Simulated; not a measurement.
# ReBr6Cs2, PBE: a self-consistent calculation at fixed positions

Program: an electronic-structure code (development build), plane waves with its own PAW datasets. The cell is disordered. It was generated, and needn't be a real material.

## Input

Lengths are in Å, energies in eV and positions fractional. Keys for the starting density, mixing and convergence are left out.

```yaml
crystal:
  lattice:
    - [8.450198, 1.015788, -1.341336]
    - [0.534095, 5.246391, 1.638236]
    - [0.636974, -0.465179, 7.323603]
  atoms:
    - { symbol: Re, position: [0.549555, 0.228911, 0.516149] }
    - { symbol: Br, position: [0.956705, 0.502999, 0.53995] }
    - { symbol: Br, position: [0.272862, 0.57465, 0.608519] }
    - { symbol: Br, position: [0.779199, 0.994568, 0.286847] }
    - { symbol: Br, position: [0.639758, 0.679775, 0.582796] }
    - { symbol: Br, position: [0.600604, 0.36008, 0.933975] }
    - { symbol: Br, position: [0.734304, 0.523806, 0.23344] }
    - { symbol: Cs, position: [0.922349, 0.899425, 0.852679] }
    - { symbol: Cs, position: [0.177598, 0.18171, 0.252579] }
kpoints:
  mp_grid: { grid: [2, 4, 3], shift: [0.0, 0.5, 0.0] }
magnetization:
  spin_polarized: false
scf:
  occupations: { method: fermi_dirac }
hamiltonian:
  pseudopotentials: { kind: paw }
  xc: pbe
basis:
  ecutwfc: 420
```

## Result

- Free energy: -38905.5640 eV per cell, -4322.8404 eV per atom (its zero depends on the PAW datasets)
- Energy extrapolated to zero smearing: -38905.3776 eV per cell
- Valence electrons: 75
- k-points at the start of the run: 12
- Spin: not polarised

Electrons near each atom are the smooth valence density's integral over a sphere (radii in Å: Re 1.40, Br 1.40, Cs 1.40). The spheres may overlap, only waves up to 11 Å⁻¹ are summed, and the values aren't ionic charges.

| Atom | Electrons |
|---|---|
| Re 1 | 13.02 |
| Br 2 | 6.08 |
| Br 3 | 5.98 |
| Br 4 | 6.04 |
| Br 5 | 6.04 |
| Br 6 | 5.98 |
| Br 7 | 6.02 |
| Cs 8 | 6.69 |
| Cs 9 | 6.68 |

Long-wave Fourier components of the smooth valence density, as the integral over the cell of the density times exp(-iG·r), in electrons:

| h k l | d, Å | Re | Im |
|---|---|---|---|
| 1 0 0 | 8.441 | -6.56 | 17.4 |
| 0 0 1 | 7.091 | -20.1 | -1.04 |
| 1 0 -1 | 5.788 | 7.18 | 2.41 |
| 0 1 0 | 5.263 | -6.63 | -9.81 |
| 1 0 1 | 5.131 | 10.5 | -2.85 |
| 1 1 0 | 4.892 | 2.20 | 11.8 |
| 0 1 1 | 4.876 | -1.07 | -0.69 |
| 1 1 1 | 4.394 | -2.00 | -0.39 |
| 2 0 0 | 4.221 | 0.16 | -10.2 |
| 1 -1 0 | 4.135 | 5.82 | -10.3 |
| 1 -1 -1 | 4.069 | 8.46 | 4.00 |
| 2 0 -1 | 3.838 | -1.90 | -6.95 |
| 0 1 -1 | 3.782 | 11.2 | 8.05 |
| 1 1 -1 | 3.739 | 14.1 | -11.4 |

This state isn't known to be the ground state.
